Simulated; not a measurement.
# Pb2Mo2, r2SCAN +U: a self-consistent calculation at fixed positions

Program: an electronic-structure code (development build), plane waves with its own PAW datasets. The cell is a known structure type with other elements put in, then strained and with its atoms displaced. It was generated, and needn't be a real material.

## Input

Lengths are in Å, energies in eV and positions fractional. Keys for the starting density, mixing and convergence are left out.

```yaml
crystal:
  lattice:
    - [-0.010476, 4.459313, -0.031895]
    - [4.341394, -0.010476, 0.114194]
    - [2.034308, 2.261051, -4.828835]
  atoms:
    - { symbol: Pb, position: [0.506915, 0.454295, 0.061725] }
    - { symbol: Pb, position: [0.164667, 0.808648, 0.475972] }
    - { symbol: Mo, position: [0.962775, 0.022537, 0.993821], spin: 2.0 }
    - { symbol: Mo, position: [0.770257, 0.264904, 0.465469], spin: -2.0 }
kpoints:
  mp_grid: { grid: [5, 5, 4], shift: [0.0, 0.5, 0.0] }
magnetization:
  spin_polarized: true
scf:
  occupations: { method: fermi_dirac }
hamiltonian:
  pseudopotentials: { kind: paw }
  xc: r2scan
  hubbard:
    sites: [{ species: Mo, l: d, u_eff: 3.89 }]
    projectors: all-electron-ortho-atomic
basis:
  ecutwfc: 500
```

## Result

- Free energy: -33767.4991 eV per cell, -8441.8748 eV per atom (its zero depends on the PAW datasets)
- Energy extrapolated to zero smearing: -33767.4711 eV per cell
- Valence electrons: 56
- k-points at the start of the run: 51
- Spin: collinear
- Total spin moment of the cell: about 0.1 μB

Electrons near each atom are the smooth valence density's integral over a sphere (radii in Å: Pb 1.40, Mo 1.40). The spheres may overlap, only waves up to 11 Å⁻¹ are summed, and the values aren't ionic charges. The spin moments are the program's own, from other spheres that don't overlap.

| Atom | Electrons | Spin moment, μB |
|---|---|---|
| Pb 1 | 12.24 | -0.03 |
| Pb 2 | 12.24 | 0.01 |
| Mo 3 | 12.41 | 3.34 |
| Mo 4 | 12.48 | -3.15 |

Long-wave Fourier components of the smooth valence density, as its integral over the cell times exp(-iG·r), in electrons:

| h k l | d, Å | Re | Im |
|---|---|---|---|
| 0 0 1 | 4.864 | -0.43 | -7.62 |
| 1 0 1 | 4.076 | -4.53 | 4.35 |
| 0 1 0 | 4.042 | 3.07 | -4.95 |
| 1 0 0 | 4.031 | 6.15 | 4.22 |
| 0 1 1 | 3.885 | -3.01 | 0.32 |
| 1 -1 0 | 3.115 | 1.98 | -5.32 |
| 1 1 1 | 3.102 | 0.24 | -2.45 |
| 1 -1 1 | 2.683 | 21.2 | 5.40 |
| 0 1 -1 | 2.666 | 0.43 | -4.51 |
| 1 1 0 | 2.650 | 26.0 | 1.79 |
| 1 0 2 | 2.641 | 4.72 | 8.81 |
| 1 0 -1 | 2.605 | -4.22 | -1.12 |
| 1 1 2 | 2.583 | 23.8 | 2.15 |
| 1 -1 -1 | 2.568 | 23.2 | 5.15 |

This state isn't known to be the ground state.
